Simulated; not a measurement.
# Au7Sr4Si8, r2SCAN: a self-consistent calculation at fixed positions

Program: an electronic-structure code (development build), plane waves with its own PAW datasets. The cell is a crystal's, with a point defect. It was generated, and needn't be a real material.

## Input

Lengths are in Å, energies in eV and positions fractional. Keys for the starting density, mixing and convergence are left out.

```yaml
crystal:
  lattice:
    - [-2.036828, 6.510915, 5.491831]
    - [6.511491, -1.983454, 5.423072]
    - [2.052218, 1.998843, -5.263516]
  atoms:
    - { symbol: Au, position: [0.359368, 0.10611, 0.975235] }
    - { symbol: Au, position: [0.906732, 0.136714, 0.541983] }
    - { symbol: Au, position: [0.898814, 0.626712, 0.009163] }
    - { symbol: Au, position: [0.139525, 0.400899, 0.060848] }
    - { symbol: Au, position: [0.089618, 0.849372, 0.45412] }
    - { symbol: Au, position: [0.618701, 0.408325, 0.559769] }
    - { symbol: Au, position: [0.60815, 0.915908, 0.063502] }
    - { symbol: Sr, position: [0.00671, 0.973836, 0.005426] }
    - { symbol: Sr, position: [0.020169, 0.476975, 0.517147] }
    - { symbol: Sr, position: [0.4952, 0.96706, 0.495754] }
    - { symbol: Sr, position: [0.469068, 0.502565, 0.997949] }
    - { symbol: Si, position: [0.214671, 0.169139, 0.65389] }
    - { symbol: Si, position: [0.160425, 0.672379, 0.114479] }
    - { symbol: Si, position: [0.681128, 0.178864, 0.096209] }
    - { symbol: Si, position: [0.675868, 0.688973, 0.623215] }
    - { symbol: Si, position: [0.309908, 0.296454, 0.382351] }
    - { symbol: Si, position: [0.319767, 0.820933, 0.889225] }
    - { symbol: Si, position: [0.828183, 0.314733, 0.89443] }
    - { symbol: Si, position: [0.81161, 0.821437, 0.355906] }
kpoints:
  mp_grid: { grid: [3, 3, 4], shift: [0.5, 0.0, 0.0] }
magnetization:
  spin_polarized: false
scf:
  occupations: { method: fermi_dirac }
  lower_state_search: "off"
hamiltonian:
  pseudopotentials: { kind: paw }
  xc: r2scan
basis:
  ecutwfc: 500
```

## Result

- Free energy: -111481.3393 eV per cell, -5867.4389 eV per atom (its zero depends on the PAW datasets)
- Energy extrapolated to zero smearing: -111481.2196 eV per cell
- Valence electrons: 205
- k-points at the start of the run: 19
- Spin: not polarised

Electrons near each atom are the smooth valence density's integral over a sphere (radii in Å: Au 1.40, Sr 1.40, Si 1.40). The spheres may overlap, only waves up to 11 Å⁻¹ are summed, and the values aren't ionic charges.

| Atom | Electrons |
|---|---|
| Au 1 | 18.35 |
| Au 2 | 18.04 |
| Au 3 | 18.33 |
| Au 4 | 18.20 |
| Au 5 | 18.26 |
| Au 6 | 18.01 |
| Au 7 | 18.27 |
| Sr 8 | 8.10 |
| Sr 9 | 8.09 |
| Sr 10 | 8.12 |
| Sr 11 | 8.06 |
| Si 12 | 3.87 |
| Si 13 | 4.16 |
| Si 14 | 3.35 |
| Si 15 | 3.27 |
| Si 16 | 3.40 |
| Si 17 | 3.48 |
| Si 18 | 3.46 |
| Si 19 | 3.74 |

Long-wave Fourier components of the smooth valence density, as its integral over the cell times exp(-iG·r), in electrons:

| h k l | d, Å | Re | Im |
|---|---|---|---|
| 0 1 0 | 8.048 | 10.1 | -6.38 |
| 1 0 0 | 8.044 | 17.1 | 3.08 |
| 1 -1 0 | 6.025 | -2.59 | -14.2 |
| 1 1 0 | 5.404 | -18.0 | 5.00 |
| 1 0 -1 | 5.387 | -6.78 | -9.56 |
| 1 1 -1 | 5.352 | -83.2 | -5.15 |
| 0 1 -1 | 5.333 | -17.5 | 12.3 |
| 0 0 1 | 5.126 | 16.8 | -4.43 |
| 2 0 -1 | 4.024 | 3.56 | 17.9 |
| 0 2 0 | 4.024 | 27.2 | 15.8 |
| 2 0 0 | 4.022 | 28.4 | -13.6 |
| 0 2 -1 | 3.979 | 0.42 | -17.1 |
| 1 -1 -1 | 3.926 | -10.1 | 4.27 |
| 2 1 -1 | 3.906 | -13.7 | -3.67 |

This state isn't known to be the ground state.
